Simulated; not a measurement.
# VO, PBE: a self-consistent calculation at fixed positions

Program: an electronic-structure code (development build), plane waves with its own PAW datasets. The cell is a known structure type with other elements put in, then strained and with its atoms displaced. It was generated, and needn't be a real material.

## Input

Lengths are in Å, energies in eV and positions fractional. Keys for the starting density, mixing and convergence are left out.

```yaml
crystal:
  lattice:
    - [-0.015671, 2.185348, 2.328994]
    - [2.132408, -0.012466, 2.325789]
    - [2.140356, 2.190091, -0.020414]
  atoms:
    - { symbol: V, position: [0.050292, 0.001214, 0.951945] }
    - { symbol: O, position: [0.491417, 0.449978, 0.532653] }
kpoints:
  mp_grid: { grid: [7, 7, 7], shift: [0.0, 0.5, 0.5] }
magnetization:
  spin_polarized: false
scf:
  occupations: { method: fermi_dirac }
  lower_state_search: "off"
hamiltonian:
  pseudopotentials: { kind: paw }
  xc: pbe
basis:
  ecutwfc: 420
```

## Result

- Free energy: -3479.9104 eV per cell, -1739.9552 eV per atom (its zero depends on the PAW datasets)
- Energy extrapolated to zero smearing: -3479.8584 eV per cell
- Valence electrons: 19
- k-points at the start of the run: 172
- Spin: not polarised

Electrons near each atom are the smooth valence density's integral over a sphere (radii in Å: V 1.40, O 0.95). The spheres may overlap, only waves up to 11 Å⁻¹ are summed, and the values aren't ionic charges.

| Atom | Electrons |
|---|---|
| V 1 | 12.21 |
| O 2 | 5.67 |

Long-wave Fourier components of the smooth valence density, as its integral over the cell times exp(-iG·r), in electrons:

| h k l | d, Å | Re | Im |
|---|---|---|---|
| 0 0 1 | 2.576 | 3.19 | 3.05 |
| 1 0 0 | 2.570 | 3.08 | -2.54 |
| 0 1 0 | 2.565 | 3.64 | -1.30 |
| 1 1 1 | 2.546 | 3.47 | -0.81 |
| 1 1 0 | 2.337 | 9.78 | -0.88 |
| 1 0 1 | 2.194 | 9.68 | -0.59 |
| 0 1 1 | 2.144 | 9.18 | 2.16 |
| 0 1 -1 | 1.606 | 5.86 | -0.26 |
| 2 1 1 | 1.594 | 5.96 | -0.95 |
| 1 0 -1 | 1.588 | 5.36 | -1.89 |
| 1 2 1 | 1.572 | 5.86 | 0.79 |
| 1 -1 0 | 1.536 | 5.59 | -1.68 |
| 1 1 2 | 1.531 | 5.64 | 1.00 |
| 1 1 -1 | 1.396 | 1.41 | -2.69 |

This state isn't known to be the ground state.
